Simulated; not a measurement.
# F4P2N2, r2SCANh: a self-consistent calculation at fixed positions

Program: an electronic-structure code (development build), plane waves with its own PAW datasets. The cell is strained, with displaced atoms. It was generated, and needn't be a real material.

## Input

Lengths are in Å, energies in eV and positions fractional. Keys for the starting density, mixing and convergence are left out.

```yaml
crystal:
  lattice:
    - [4.339356, 2.64815, -0.002711]
    - [4.237263, -2.483245, -0.000853]
    - [0.001993, 0.001678, -4.773963]
  atoms:
    - { symbol: F, position: [0.423687, 0.827272, 0.951433] }
    - { symbol: F, position: [0.599809, 0.162134, 0.422667] }
    - { symbol: F, position: [0.185272, 0.56367, 0.940666] }
    - { symbol: F, position: [0.836616, 0.412727, 0.421407] }
    - { symbol: P, position: [0.139094, 0.854856, 0.995397] }
    - { symbol: P, position: [0.878882, 0.123337, 0.490506] }
    - { symbol: "N", position: [0.903212, 0.096264, 0.792848] }
    - { symbol: "N", position: [0.065651, 0.910267, 0.289756] }
kpoints:
  mp_grid: { grid: [3, 3, 2], shift: [0, 0, 0] }
magnetization:
  spin_polarized: false
scf:
  occupations: { method: fermi_dirac }
hamiltonian:
  pseudopotentials: { kind: paw }
  xc: r2scanh
basis:
  ecutwfc: 500
```

## Result

The hybrid ran on the mesh above. Its free energy and density were then corrected to a 4×4×4 mesh, by adding the change that an r2SCAN run showed between the two meshes.

- Free energy: -5525.0841 eV per cell, -690.6355 eV per atom (its zero depends on the PAW datasets)
- Valence electrons: 48
- k-points at the start of the run: 10
- Spin: not polarised

Electrons near each atom are the smooth valence density's integral over a sphere (radii in Å: F 0.96, P 1.39, N 1.02). The spheres may overlap, only waves up to 11 Å⁻¹ are summed, and the values aren't ionic charges.

| Atom | Electrons |
|---|---|
| F 1 | 7.02 |
| F 2 | 7.07 |
| F 3 | 7.06 |
| F 4 | 7.06 |
| P 5 | 12.38 |
| P 6 | 13.18 |
| N 7 | 5.70 |
| N 8 | 5.95 |

Long-wave Fourier components of the smooth valence density, as its integral over the cell times exp(-iG·r), in electrons:

| h k l | d, Å | Re | Im |
|---|---|---|---|
| 0 0 1 | 4.774 | 0.80 | -1.91 |
| 1 0 0 | 4.479 | 6.62 | 1.00 |
| 0 1 0 | 4.327 | 6.06 | -0.56 |
| 1 1 0 | 4.286 | 14.4 | 0.74 |
| 1 0 1 | 3.268 | 1.56 | -16.5 |
| 1 0 -1 | 3.265 | -4.42 | -15.7 |
| 0 1 -1 | 3.206 | 1.06 | 15.4 |
| 0 1 1 | 3.206 | -2.78 | 14.7 |
| 1 1 1 | 3.191 | -0.25 | -0.52 |
| 1 1 -1 | 3.188 | -0.55 | 0.12 |
| 1 -1 0 | 2.564 | -14.0 | 2.41 |
| 2 1 0 | 2.539 | 10.4 | 0.95 |
| 1 2 0 | 2.455 | 10.2 | 0.01 |
| 0 0 2 | 2.387 | 9.05 | 16.9 |

This state isn't known to be the ground state.
